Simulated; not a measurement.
# Al2Si4Sc4, a composed functional: a self-consistent calculation at fixed positions

Program: an electronic-structure code (development build), plane waves with its own PAW datasets. The cell is a known structure type with other elements put in, at an estimated volume. It was generated, and needn't be a real material.

## Input

Lengths are in Å, energies in eV and positions fractional. Keys for the starting density, mixing and convergence are left out.

```yaml
crystal:
  lattice:
    - [6.485707, 0.0, 0.0]
    - [0.0, 6.485707, 0.0]
    - [0.0, 0.0, 4.05153]
  atoms:
    - { symbol: Al, position: [0.0, 0.0, 0.0] }
    - { symbol: Al, position: [0.5, 0.5, 0.0] }
    - { symbol: Si, position: [0.376, 0.876, 0.0] }
    - { symbol: Si, position: [0.124, 0.376, 0.0] }
    - { symbol: Si, position: [0.624, 0.124, 0.0] }
    - { symbol: Si, position: [0.876, 0.624, 0.0] }
    - { symbol: Sc, position: [0.17689, 0.67689, 0.5] }
    - { symbol: Sc, position: [0.32311, 0.17689, 0.5] }
    - { symbol: Sc, position: [0.82311, 0.32311, 0.5] }
    - { symbol: Sc, position: [0.67689, 0.82311, 0.5] }
kpoints:
  mp_grid: { grid: [3, 3, 5], shift: [0.0, 0.0, 0.0] }
magnetization:
  spin_polarized: false
scf:
  occupations: { method: gaussian, width: 0.0494 }
  lower_state_search: "off"
hamiltonian:
  pseudopotentials: { kind: paw }
  xc: { exchange: slater, correlation: pbe }
basis:
  ecutwfc: 420
```

## Result

- Free energy: -11654.7426 eV per cell, -1165.4743 eV per atom (its zero depends on the PAW datasets)
- Energy extrapolated to zero smearing: -11654.7395 eV per cell
- Valence electrons: 66
- k-points at the start of the run: 9
- Spin: not polarised

Electrons near each atom are the smooth valence density's integral over a sphere (radii in Å: Al 1.40, Si 1.40, Sc 1.40). The spheres may overlap, only waves up to 11 Å⁻¹ are summed, and the values aren't ionic charges.

| Atom | Electrons |
|---|---|
| Al 1 | 2.20 |
| Al 2 | 2.20 |
| Si 3 | 3.63 |
| Si 4 | 3.63 |
| Si 5 | 3.63 |
| Si 6 | 3.63 |
| Sc 7 | 9.69 |
| Sc 8 | 9.69 |
| Sc 9 | 9.69 |
| Sc 10 | 9.69 |

Long-wave Fourier components of the smooth valence density, as its integral over the cell times exp(-iG·r), in electrons:

| h k l | d, Å | Re | Im |
|---|---|---|---|
| 1 1 0 | 4.586 | -8.39 | 0.00 |
| 1 -1 0 | 4.586 | -8.39 | 0.00 |
| 0 0 1 | 4.051 | -21.0 | 0.00 |
| 0 2 0 | 3.243 | -14.9 | 0.00 |
| 2 0 0 | 3.243 | -14.9 | 0.00 |
| 1 1 1 | 3.036 | 3.79 | 0.00 |
| 1 1 -1 | 3.036 | 3.79 | 0.00 |
| 1 -1 1 | 3.036 | 3.79 | 0.00 |
| 1 -1 -1 | 3.036 | 3.79 | 0.00 |
| 1 2 0 | 2.901 | -14.7 | 0.00 |
| 1 -2 0 | 2.901 | 14.7 | 0.00 |
| 2 1 0 | 2.901 | 14.7 | 0.00 |
| 2 -1 0 | 2.901 | -14.7 | 0.00 |
| 0 2 1 | 2.532 | 13.3 | 0.00 |

This state isn't known to be the ground state.
